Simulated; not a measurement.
# Eu4Pd4Ga4, RPBE: a self-consistent calculation at fixed positions

Program: an electronic-structure code (development build), plane waves with its own PAW datasets. The cell is a known structure type with other elements put in, at an estimated volume. It was generated, and needn't be a real material.

## Input

Lengths are in Å, energies in eV and positions fractional. Keys for the starting density, mixing and convergence are left out.

```yaml
crystal:
  lattice:
    - [6.115869, 0.0, 0.0]
    - [0.0, 6.071343, 0.0]
    - [-2.444913, 0.0, 6.942694]
  atoms:
    - { symbol: Eu, position: [0.31761, 0.13482, 0.11322] }
    - { symbol: Eu, position: [0.18239, 0.63482, 0.38678] }
    - { symbol: Eu, position: [0.68239, 0.86518, 0.88678] }
    - { symbol: Eu, position: [0.81761, 0.36518, 0.61322] }
    - { symbol: Pd, position: [0.92589, 0.10156, 0.314] }
    - { symbol: Pd, position: [0.57411, 0.60156, 0.186] }
    - { symbol: Pd, position: [0.07411, 0.89844, 0.686] }
    - { symbol: Pd, position: [0.42589, 0.39844, 0.814] }
    - { symbol: Ga, position: [0.31759, 0.13233, 0.55401] }
    - { symbol: Ga, position: [0.18241, 0.63233, 0.94599] }
    - { symbol: Ga, position: [0.68241, 0.86767, 0.44599] }
    - { symbol: Ga, position: [0.81759, 0.36767, 0.05401] }
kpoints:
  mp_grid: { grid: [3, 3, 3], shift: [0.0, 0.5, 0.5] }
magnetization:
  spin_polarized: false
scf:
  occupations: { method: fermi_dirac }
  lower_state_search: "off"
hamiltonian:
  pseudopotentials: { kind: paw }
  xc: rpbe
basis:
  ecutwfc: 420
```

## Result

- Free energy: -78167.6470 eV per cell, -6513.9706 eV per atom (its zero depends on the PAW datasets)
- Energy extrapolated to zero smearing: -78165.9469 eV per cell
- Valence electrons: 192
- k-points at the start of the run: 10
- Spin: not polarised

Electrons near each atom are the smooth valence density's integral over a sphere (radii in Å: Eu 1.40, Pd 1.40, Ga 1.40). The spheres may overlap, only waves up to 11 Å⁻¹ are summed, and the values aren't ionic charges.

| Atom | Electrons |
|---|---|
| Eu 1 | 14.72 |
| Eu 2 | 14.72 |
| Eu 3 | 14.72 |
| Eu 4 | 14.72 |
| Pd 5 | 17.47 |
| Pd 6 | 17.47 |
| Pd 7 | 17.47 |
| Pd 8 | 17.47 |
| Ga 9 | 12.27 |
| Ga 10 | 12.27 |
| Ga 11 | 12.27 |
| Ga 12 | 12.27 |

Long-wave Fourier components of the smooth valence density, as its integral over the cell times exp(-iG·r), in electrons:

| h k l | d, Å | Re | Im |
|---|---|---|---|
| 1 0 -1 | 5.407 | -28.2 | 0.00 |
| 0 1 1 | 4.570 | -20.7 | 0.00 |
| 0 1 -1 | 4.570 | -20.7 | 0.00 |
| 1 1 0 | 4.182 | 15.9 | 0.00 |
| 1 -1 0 | 4.182 | 15.9 | 0.00 |
| 1 1 -1 | 4.038 | 18.1 | 0.00 |
| 1 -1 -1 | 4.038 | -18.1 | 0.00 |
| 1 0 1 | 3.852 | -10.2 | 0.00 |
| 0 0 2 | 3.471 | 0.93 | 0.00 |
| 1 1 1 | 3.253 | -22.3 | 0.00 |
| 1 -1 1 | 3.253 | 22.3 | 0.00 |
| 1 1 -2 | 3.057 | 16.7 | 0.00 |
| 1 -1 -2 | 3.057 | 16.7 | 0.00 |
| 0 2 0 | 3.036 | 5.36 | 0.00 |

This state isn't known to be the ground state.
